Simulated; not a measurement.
# NaTlRb2F6, PBE: a self-consistent calculation at fixed positions

Program: an electronic-structure code (development build), plane waves with its own PAW datasets. The cell is a known structure type with other elements put in, then strained and with its atoms displaced. It was generated, and needn't be a real material.

## Input

Lengths are in Å, energies in eV and positions fractional. Keys for the starting density, mixing and convergence are left out.

```yaml
crystal:
  lattice:
    - [-0.023873, 4.425973, 4.558424]
    - [4.489275, -0.006705, 4.541255]
    - [4.494395, 4.413924, -0.011825]
  atoms:
    - { symbol: Na, position: [0.488006, 0.468088, 0.503935] }
    - { symbol: Tl, position: [0.017141, 0.919203, 0.016717] }
    - { symbol: Rb, position: [0.341631, 0.238784, 0.196709] }
    - { symbol: Rb, position: [0.788182, 0.718628, 0.72745] }
    - { symbol: F, position: [0.775952, 0.193486, 0.222129] }
    - { symbol: F, position: [0.242859, 0.798435, 0.237316] }
    - { symbol: F, position: [0.24489, 0.745628, 0.780065] }
    - { symbol: F, position: [0.727738, 0.240775, 0.795087] }
    - { symbol: F, position: [0.200874, 0.225781, 0.779147] }
    - { symbol: F, position: [0.71534, 0.830435, 0.209435] }
kpoints:
  mp_grid: { grid: [4, 4, 4], shift: [0.0, 0.0, 0.5] }
magnetization:
  spin_polarized: false
scf:
  occupations: { method: fermi_dirac }
  lower_state_search: "off"
hamiltonian:
  pseudopotentials: { kind: paw }
  xc: pbe
basis:
  ecutwfc: 420
```

## Result

- Free energy: -24320.6052 eV per cell, -2432.0605 eV per atom (its zero depends on the PAW datasets)
- Energy extrapolated to zero smearing: -24320.6052 eV per cell
- Valence electrons: 82
- k-points at the start of the run: 32
- Spin: not polarised

Electrons near each atom are the smooth valence density's integral over a sphere (radii in Å: Na 1.40, Tl 1.40, Rb 1.40, F 0.96). The spheres may overlap, only waves up to 11 Å⁻¹ are summed, and the values aren't ionic charges.

| Atom | Electrons |
|---|---|
| Na 1 | 8.25 |
| Tl 2 | 11.87 |
| Rb 3 | 7.51 |
| Rb 4 | 7.44 |
| F 5 | 6.70 |
| F 6 | 6.71 |
| F 7 | 6.78 |
| F 8 | 6.69 |
| F 9 | 6.67 |
| F 10 | 6.78 |

Long-wave Fourier components of the smooth valence density, as the integral over the cell of the density times exp(-iG·r), in electrons:

| h k l | d, Å | Re | Im |
|---|---|---|---|
| 1 0 0 | 5.209 | 1.33 | -0.75 |
| 0 0 1 | 5.190 | 11.0 | -0.68 |
| 0 1 0 | 5.183 | 8.94 | 2.26 |
| 1 1 1 | 5.172 | 8.37 | 1.51 |
| 1 1 0 | 4.556 | 17.8 | 9.11 |
| 0 1 1 | 4.504 | 18.0 | -6.38 |
| 1 0 1 | 4.423 | 16.7 | 3.37 |
| 1 0 -1 | 3.213 | 10.4 | -4.31 |
| 1 2 1 | 3.193 | 10.7 | 3.59 |
| 2 1 1 | 3.175 | 10.8 | -3.30 |
| 0 1 -1 | 3.172 | 12.3 | 9.30 |
| 1 -1 0 | 3.162 | 8.50 | -4.56 |
| 1 1 2 | 3.149 | 12.3 | 7.92 |
| 2 1 0 | 2.744 | -4.33 | -3.75 |

This state isn't known to be the ground state.
